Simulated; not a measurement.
# In2Tl4Sc2S8, r2SCAN: a self-consistent calculation at fixed positions

Program: an electronic-structure code (development build), plane waves with its own PAW datasets. The cell is a known structure type with other elements put in, at an estimated volume. It was generated, and needn't be a real material.

## Input

Lengths are in Å, energies in eV and positions fractional. Keys for the starting density, mixing and convergence are left out.

```yaml
crystal:
  lattice:
    - [0.0, 8.272628, 0.0]
    - [7.782656, -4.136314, 0.0]
    - [2.224132, 0.0, -6.425437]
  atoms:
    - { symbol: In, position: [0.62385, 0.0, 0.75] }
    - { symbol: In, position: [0.37615, 0.0, 0.25] }
    - { symbol: Tl, position: [0.62381, 0.4984, 0.76771] }
    - { symbol: Tl, position: [0.12541, 0.5016, 0.73229] }
    - { symbol: Tl, position: [0.37619, 0.5016, 0.23229] }
    - { symbol: Tl, position: [0.87459, 0.4984, 0.26771] }
    - { symbol: Sc, position: [0.1226, 0.0, 0.75] }
    - { symbol: Sc, position: [0.8774, 0.0, 0.25] }
    - { symbol: S, position: [0.2008, 0.1932, 0.9984] }
    - { symbol: S, position: [0.0076, 0.8068, 0.5016] }
    - { symbol: S, position: [0.7992, 0.8068, 0.0016] }
    - { symbol: S, position: [0.9924, 0.1932, 0.4984] }
    - { symbol: S, position: [0.4457, 0.2132, 0.5359] }
    - { symbol: S, position: [0.2325, 0.7868, 0.9641] }
    - { symbol: S, position: [0.5543, 0.7868, 0.4641] }
    - { symbol: S, position: [0.7675, 0.2132, 0.0359] }
kpoints:
  mp_grid: { grid: [3, 3, 3], shift: [0.0, 0.5, 0.0] }
magnetization:
  spin_polarized: false
scf:
  occupations: { method: gaussian, width: 0.0112 }
  lower_state_search: "off"
hamiltonian:
  pseudopotentials: { kind: paw }
  xc: r2scan
basis:
  ecutwfc: 500
```

## Result

- Free energy: -68601.2843 eV per cell, -4287.5803 eV per atom (its zero depends on the PAW datasets)
- Energy extrapolated to zero smearing: -68601.2843 eV per cell
- Valence electrons: 148
- k-points at the start of the run: 10
- Spin: not polarised

Electrons near each atom are the smooth valence density's integral over a sphere (radii in Å: In 1.40, Tl 1.40, Sc 1.40, S 1.32). The spheres may overlap, only waves up to 11 Å⁻¹ are summed, and the values aren't ionic charges.

| Atom | Electrons |
|---|---|
| In 1 | 11.06 |
| In 2 | 11.06 |
| Tl 3 | 11.16 |
| Tl 4 | 11.16 |
| Tl 5 | 11.16 |
| Tl 6 | 11.16 |
| Sc 7 | 9.48 |
| Sc 8 | 9.48 |
| S 9 | 5.30 |
| S 10 | 5.30 |
| S 11 | 5.30 |
| S 12 | 5.30 |
| S 13 | 5.23 |
| S 14 | 5.23 |
| S 15 | 5.23 |
| S 16 | 5.23 |

Long-wave Fourier components of the smooth valence density, as its integral over the cell times exp(-iG·r), in electrons:

| h k l | d, Å | Re | Im |
|---|---|---|---|
| 0 1 0 | 7.354 | 9.01 | 0.00 |
| 1 0 0 | 7.210 | 2.37 | 0.00 |
| 1 -1 0 | 7.210 | 2.37 | 0.00 |
| 1 0 1 | 5.232 | 0.35 | 0.00 |
| 1 -1 -1 | 5.232 | -0.35 | 0.00 |
| 1 -1 1 | 4.455 | 0.69 | 0.00 |
| 1 0 -1 | 4.455 | -0.69 | 0.00 |
| 1 1 0 | 4.218 | -1.24 | 0.00 |
| 1 -2 0 | 4.218 | -1.24 | 0.00 |
| 2 -1 0 | 4.136 | -2.24 | 0.00 |
| 1 1 1 | 4.094 | 1.35 | 0.00 |
| 1 -2 -1 | 4.094 | -1.35 | 0.00 |
| 0 2 0 | 3.677 | 41.7 | 0.00 |
| 2 0 0 | 3.605 | 0.66 | 0.00 |

This state isn't known to be the ground state.
